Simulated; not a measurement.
# Ti3O12Ca4, r2SCAN: a self-consistent calculation at fixed positions

Program: an electronic-structure code (development build), plane waves with its own PAW datasets. The cell is a crystal's, with a point defect. It was generated, and needn't be a real material.

## Input

Lengths are in Å, energies in eV and positions fractional. Keys for the starting density, mixing and convergence are left out.

```yaml
crystal:
  lattice:
    - [3.90149559, 3.90149559, 0.0]
    - [-3.90149559, 3.90149559, 0.0]
    - [0.0, 0.0, 7.80299117]
  atoms:
    - { symbol: Ti, position: [0.0, 0.0, 0.5] }
    - { symbol: Ti, position: [0.5, 0.5, 0.0] }
    - { symbol: Ti, position: [0.5, 0.5, 0.5] }
    - { symbol: O, position: [0.249377777, 0.750622223, 0.0], spin: 0.6667 }
    - { symbol: O, position: [0.25, 0.75, 0.5] }
    - { symbol: O, position: [0.750622223, 0.249377777, 0.0], spin: 0.6667 }
    - { symbol: O, position: [0.75, 0.25, 0.5] }
    - { symbol: O, position: [0.249377777, 0.249377777, 0.0], spin: 0.6667 }
    - { symbol: O, position: [0.25, 0.25, 0.5] }
    - { symbol: O, position: [0.750622223, 0.750622223, 0.0], spin: 0.6667 }
    - { symbol: O, position: [0.75, 0.75, 0.5] }
    - { symbol: O, position: [0.0, 0.0, 0.249377777], spin: 0.6667 }
    - { symbol: O, position: [0.0, 0.0, 0.750622223], spin: 0.6667 }
    - { symbol: O, position: [0.5, 0.5, 0.25] }
    - { symbol: O, position: [0.5, 0.5, 0.75] }
    - { symbol: Ca, position: [0.5, 0.0, 0.25] }
    - { symbol: Ca, position: [0.5, 0.0, 0.75] }
    - { symbol: Ca, position: [0.0, 0.5, 0.25] }
    - { symbol: Ca, position: [0.0, 0.5, 0.75] }
kpoints:
  mp_grid: { grid: [3, 3, 3], shift: [0.5, 0.5, 0.0] }
magnetization:
  spin_polarized: true
scf:
  occupations: { method: fermi_dirac, width: 0.0314 }
hamiltonian:
  pseudopotentials: { kind: paw }
  xc: r2scan
basis:
  ecutwfc: 500
```

## Result

- Free energy: -21642.2832 eV per cell, -1139.0675 eV per atom (its zero depends on the PAW datasets)
- Energy extrapolated to zero smearing: -21642.2703 eV per cell
- Valence electrons: 148
- k-points at the start of the run: 6
- Spin: collinear
- Total spin moment of the cell: about 4.0 μB

Electrons near each atom are the smooth valence density's integral over a sphere (radii in Å: Ti 1.40, O 0.95, Ca 1.40). The spheres may overlap, only waves up to 11 Å⁻¹ are summed, and the values aren't ionic charges. The spin moments are the program's own, from other spheres that don't overlap.

| Atom | Electrons | Spin moment, μB |
|---|---|---|
| Ti 1 | 12.02 | -0.07 |
| Ti 2 | 12.04 | -0.12 |
| Ti 3 | 12.02 | -0.02 |
| O 4 | 5.49 | 0.63 |
| O 5 | 5.75 | 0.06 |
| O 6 | 5.49 | 0.63 |
| O 7 | 5.75 | 0.06 |
| O 8 | 5.49 | 0.63 |
| O 9 | 5.75 | 0.06 |
| O 10 | 5.49 | 0.63 |
| O 11 | 5.75 | 0.06 |
| O 12 | 5.51 | 0.56 |
| O 13 | 5.51 | 0.56 |
| O 14 | 5.75 | 0.09 |
| O 15 | 5.75 | 0.09 |
| Ca 16 | 8.28 | -0.01 |
| Ca 17 | 8.28 | -0.01 |
| Ca 18 | 8.28 | -0.01 |
| Ca 19 | 8.28 | -0.01 |

Long-wave Fourier components of the smooth valence density, as its integral over the cell times exp(-iG·r), in electrons:

| h k l | d, Å | Re | Im |
|---|---|---|---|
| 0 0 1 | 7.803 | -10.8 | 0.00 |
| 0 1 0 | 5.518 | -9.77 | 0.00 |
| 1 0 0 | 5.518 | -9.77 | 0.00 |
| 0 1 1 | 4.505 | -8.97 | 0.00 |
| 0 1 -1 | 4.505 | -8.97 | 0.00 |
| 1 0 1 | 4.505 | -8.97 | 0.00 |
| 1 0 -1 | 4.505 | -8.97 | 0.00 |
| 1 1 0 | 3.901 | 19.2 | 0.00 |
| 1 -1 0 | 3.901 | 19.2 | 0.00 |
| 0 0 2 | 3.901 | 19.1 | 0.00 |
| 1 1 1 | 3.490 | -7.81 | 0.00 |
| 1 1 -1 | 3.490 | -7.81 | 0.00 |
| 1 -1 1 | 3.490 | -7.81 | 0.00 |
| 1 -1 -1 | 3.490 | -7.81 | 0.00 |

This state isn't known to be the ground state.
